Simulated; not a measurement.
# SnAs4Zn2, PBE: a self-consistent calculation at fixed positions

Program: an electronic-structure code (development build), plane waves with its own PAW datasets. The cell is a crystal's, with a point defect. It was generated, and needn't be a real material.

## Input

Lengths are in Å, energies in eV and positions fractional. Keys for the starting density, mixing and convergence are left out.

```yaml
crystal:
  lattice:
    - [0.043639, 5.722751, 0.067623]
    - [5.781668, 0.043639, 0.08276]
    - [2.829893, 2.815572, -5.552104]
  atoms:
    - { symbol: Sn, position: [0.496218, 0.503464, 0.998599] }
    - { symbol: As, position: [0.370926, 0.35568, 0.754917] }
    - { symbol: As, position: [0.634338, 0.1136, 0.263058] }
    - { symbol: As, position: [0.887606, 0.888253, 0.745027] }
    - { symbol: As, position: [0.112243, 0.621371, 0.247735] }
    - { symbol: Zn, position: [0.001764, 0.990906, 0.005962] }
    - { symbol: Zn, position: [0.756725, 0.24669, 0.502063] }
kpoints:
  mp_grid: { grid: [4, 4, 3], shift: [0.5, 0.5, 0.5] }
magnetization:
  spin_polarized: false
scf:
  occupations: { method: fermi_dirac }
  lower_state_search: "off"
hamiltonian:
  pseudopotentials: { kind: paw }
  xc: pbe
basis:
  ecutwfc: 420
```

## Result

- Free energy: -32084.8353 eV per cell, -4583.5479 eV per atom (its zero depends on the PAW datasets)
- Energy extrapolated to zero smearing: -32084.7670 eV per cell
- Valence electrons: 98
- k-points at the start of the run: 24
- Spin: not polarised

Electrons near each atom are the smooth valence density's integral over a sphere (radii in Å: Sn 1.40, As 1.40, Zn 1.40). The spheres may overlap, only waves up to 11 Å⁻¹ are summed, and the values aren't ionic charges.

| Atom | Electrons |
|---|---|
| Sn 1 | 12.42 |
| As 2 | 13.98 |
| As 3 | 13.95 |
| As 4 | 13.95 |
| As 5 | 14.03 |
| Zn 6 | 11.47 |
| Zn 7 | 11.46 |

Long-wave Fourier components of the smooth valence density, as its integral over the cell times exp(-iG·r), in electrons:

| h k l | d, Å | Re | Im |
|---|---|---|---|
| 0 0 1 | 5.624 | 10.7 | -0.13 |
| 0 1 0 | 5.202 | 1.68 | -10.9 |
| 1 0 0 | 5.149 | 1.79 | 10.3 |
| 0 1 1 | 5.082 | -0.05 | 12.4 |
| 1 0 1 | 5.052 | 1.10 | -13.0 |
| 1 1 1 | 4.096 | 10.1 | 1.27 |
| 1 -1 0 | 4.036 | 10.0 | 0.18 |
| 1 1 0 | 3.371 | 25.7 | 43.0 |
| 1 -1 1 | 3.285 | 28.7 | 40.9 |
| 1 -1 -1 | 3.274 | 25.3 | -42.7 |
| 1 1 2 | 3.254 | 25.9 | -42.4 |
| 0 1 -1 | 3.188 | -3.23 | 8.72 |
| 1 0 -1 | 3.170 | -1.64 | -9.40 |
| 0 1 2 | 3.105 | 0.67 | -7.05 |

This state isn't known to be the ground state.
